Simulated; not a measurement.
# Mo4Se8Ga, PBE +U: a self-consistent calculation at fixed positions

Program: an electronic-structure code (development build), plane waves with its own PAW datasets. The cell matches entry 4003982 of the Crystallography Open Database, at 0.967 times its volume per atom.

## Input

Lengths are in Å, energies in eV and positions fractional. Keys for the starting density, mixing and convergence are left out.

```yaml
crystal:
  lattice:
    - [3.56857412, 2.06031691, 5.75112604]
    - [-3.56857412, 2.06031691, 5.75112604]
    - [0.0, -4.1206437, 5.75112604]
  atoms:
    - { symbol: Mo, position: [0.4011, 0.4011, 0.4011], spin: 2.0 }
    - { symbol: Mo, position: [0.3971, 0.8055, 0.3971], spin: 2.0 }
    - { symbol: Mo, position: [0.3971, 0.3971, 0.8055], spin: 2.0 }
    - { symbol: Mo, position: [0.8055, 0.3971, 0.3971], spin: 2.0 }
    - { symbol: Se, position: [0.6358, 0.6358, 0.6358] }
    - { symbol: Se, position: [0.6389, 0.09, 0.6389] }
    - { symbol: Se, position: [0.6389, 0.6389, 0.09] }
    - { symbol: Se, position: [0.09, 0.6389, 0.6389] }
    - { symbol: Se, position: [0.1364, 0.1364, 0.1364] }
    - { symbol: Se, position: [0.1379, 0.5903, 0.1379] }
    - { symbol: Se, position: [0.1379, 0.1379, 0.5903] }
    - { symbol: Se, position: [0.5903, 0.1379, 0.1379] }
    - { symbol: Ga, position: [0.0, 0.0, 0.0] }
kpoints:
  mp_grid: { grid: [3, 3, 3], shift: [0.0, 0.0, 0.0] }
magnetization:
  spin_polarized: true
scf:
  occupations: { method: tetrahedron }
hamiltonian:
  pseudopotentials: { kind: paw }
  xc: pbe
  hubbard: { projectors: atomic, sites: [{ species: Mo, l: d, u_eff: 2.57 }] }
basis:
  ecutwfc: 420
```

## Result

- Free energy: -67356.0552 eV per cell, -5181.2350 eV per atom (its zero depends on the PAW datasets)
- Valence electrons: 197
- k-points at the start of the run: 6
- Spin: collinear
- Total spin moment of the cell: about 1.0 μB

Electrons near each atom are the smooth valence density's integral over a sphere (radii in Å: Mo 1.40, Se 1.40, Ga 1.40). The spheres may overlap, only waves up to 11 Å⁻¹ are summed, and the values aren't ionic charges. The spin moments are the program's own, from other spheres that don't overlap.

| Atom | Electrons | Spin moment, μB |
|---|---|---|
| Mo 1 | 12.94 | 0.23 |
| Mo 2 | 12.95 | 0.18 |
| Mo 3 | 12.95 | 0.18 |
| Mo 4 | 12.95 | 0.18 |
| Se 5 | 15.31 | -0.01 |
| Se 6 | 15.32 | -0.01 |
| Se 7 | 15.32 | -0.01 |
| Se 8 | 15.32 | -0.01 |
| Se 9 | 15.21 | -0.01 |
| Se 10 | 15.18 | -0.01 |
| Se 11 | 15.18 | -0.01 |
| Se 12 | 15.18 | -0.01 |
| Ga 13 | 12.30 | 0.01 |

Long-wave Fourier components of the smooth valence density, as its integral over the cell times exp(-iG·r), in electrons:

| h k l | d, Å | Re | Im |
|---|---|---|---|
| 0 0 1 | 5.819 | -12.7 | -9.84 |
| 0 1 0 | 5.819 | -12.7 | -9.84 |
| 1 0 0 | 5.819 | -12.7 | -9.84 |
| 1 1 1 | 5.751 | -14.1 | 9.81 |
| 1 1 0 | 5.024 | 8.58 | 0.11 |
| 0 1 1 | 5.024 | 8.58 | 0.11 |
| 1 0 1 | 5.024 | 8.58 | 0.11 |
| 0 1 -1 | 3.569 | 14.9 | 0.00 |
| 1 0 -1 | 3.569 | 14.9 | 0.00 |
| 1 -1 0 | 3.569 | 14.9 | 0.00 |
| 1 2 1 | 3.537 | 14.9 | -0.58 |
| 1 1 2 | 3.537 | 14.9 | -0.58 |
| 2 1 1 | 3.537 | 14.9 | -0.58 |
| 1 1 -1 | 3.042 | 15.7 | 10.7 |

This state isn't known to be the ground state.
